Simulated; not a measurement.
# Ir2H6, r2SCAN: a self-consistent calculation at fixed positions

Program: an electronic-structure code (development build), plane waves with its own PAW datasets. The cell is a known structure type with other elements put in, at an estimated volume. It was generated, and needn't be a real material.

## Input

Lengths are in Å, energies in eV and positions fractional. Keys for the starting density, mixing and convergence are left out.

```yaml
crystal:
  lattice:
    - [4.096364, 0.0, 0.0]
    - [0.0, 4.096364, 0.0]
    - [0.0, 0.0, 4.096364]
  atoms:
    - { symbol: Ir, position: [0.0, 0.0, 0.0] }
    - { symbol: Ir, position: [0.5, 0.5, 0.5] }
    - { symbol: H, position: [0.25, 0.0, 0.5] }
    - { symbol: H, position: [0.5, 0.75, 0.0] }
    - { symbol: H, position: [0.75, 0.0, 0.5] }
    - { symbol: H, position: [0.5, 0.25, 0.0] }
    - { symbol: H, position: [0.0, 0.5, 0.75] }
    - { symbol: H, position: [0.0, 0.5, 0.25] }
kpoints:
  mp_grid: { grid: [5, 5, 5], shift: [0.0, 0.0, 0.0] }
magnetization:
  spin_polarized: false
scf:
  occupations: { method: fermi_dirac }
  lower_state_search: "off"
hamiltonian:
  pseudopotentials: { kind: paw }
  xc: r2scan
basis:
  ecutwfc: 500
```

## Result

- Free energy: -23983.9821 eV per cell, -2997.9978 eV per atom (its zero depends on the PAW datasets)
- Energy extrapolated to zero smearing: -23983.9460 eV per cell
- Valence electrons: 40
- k-points at the start of the run: 10
- Spin: not polarised

Electrons near each atom are the smooth valence density's integral over a sphere (radii in Å: Ir 1.40, H 0.66). The spheres may overlap, only waves up to 11 Å⁻¹ are summed, and the values aren't ionic charges.

| Atom | Electrons |
|---|---|
| Ir 1 | 15.49 |
| Ir 2 | 15.49 |
| H 3 | 0.50 |
| H 4 | 0.50 |
| H 5 | 0.50 |
| H 6 | 0.50 |
| H 7 | 0.50 |
| H 8 | 0.50 |

Long-wave Fourier components of the smooth valence density, as the integral over the cell of the density times exp(-iG·r), in electrons:

| h k l | d, Å | Re | Im |
|---|---|---|---|
| 0 1 1 | 2.897 | 18.0 | 0.00 |
| 0 1 -1 | 2.897 | 18.0 | 0.00 |
| 1 0 1 | 2.897 | 18.0 | 0.00 |
| 1 0 -1 | 2.897 | 18.0 | 0.00 |
| 1 1 0 | 2.897 | 18.0 | 0.00 |
| 1 -1 0 | 2.897 | 18.0 | 0.00 |
| 0 0 2 | 2.048 | 12.7 | 0.00 |
| 0 2 0 | 2.048 | 12.7 | 0.00 |
| 2 0 0 | 2.048 | 12.7 | 0.00 |
| 0 1 2 | 1.832 | 1.15 | 0.00 |
| 0 1 -2 | 1.832 | 1.15 | 0.00 |
| 0 2 1 | 1.832 | -1.15 | 0.00 |
| 0 2 -1 | 1.832 | -1.15 | 0.00 |
| 1 0 2 | 1.832 | -1.15 | 0.00 |

This state isn't known to be the ground state.
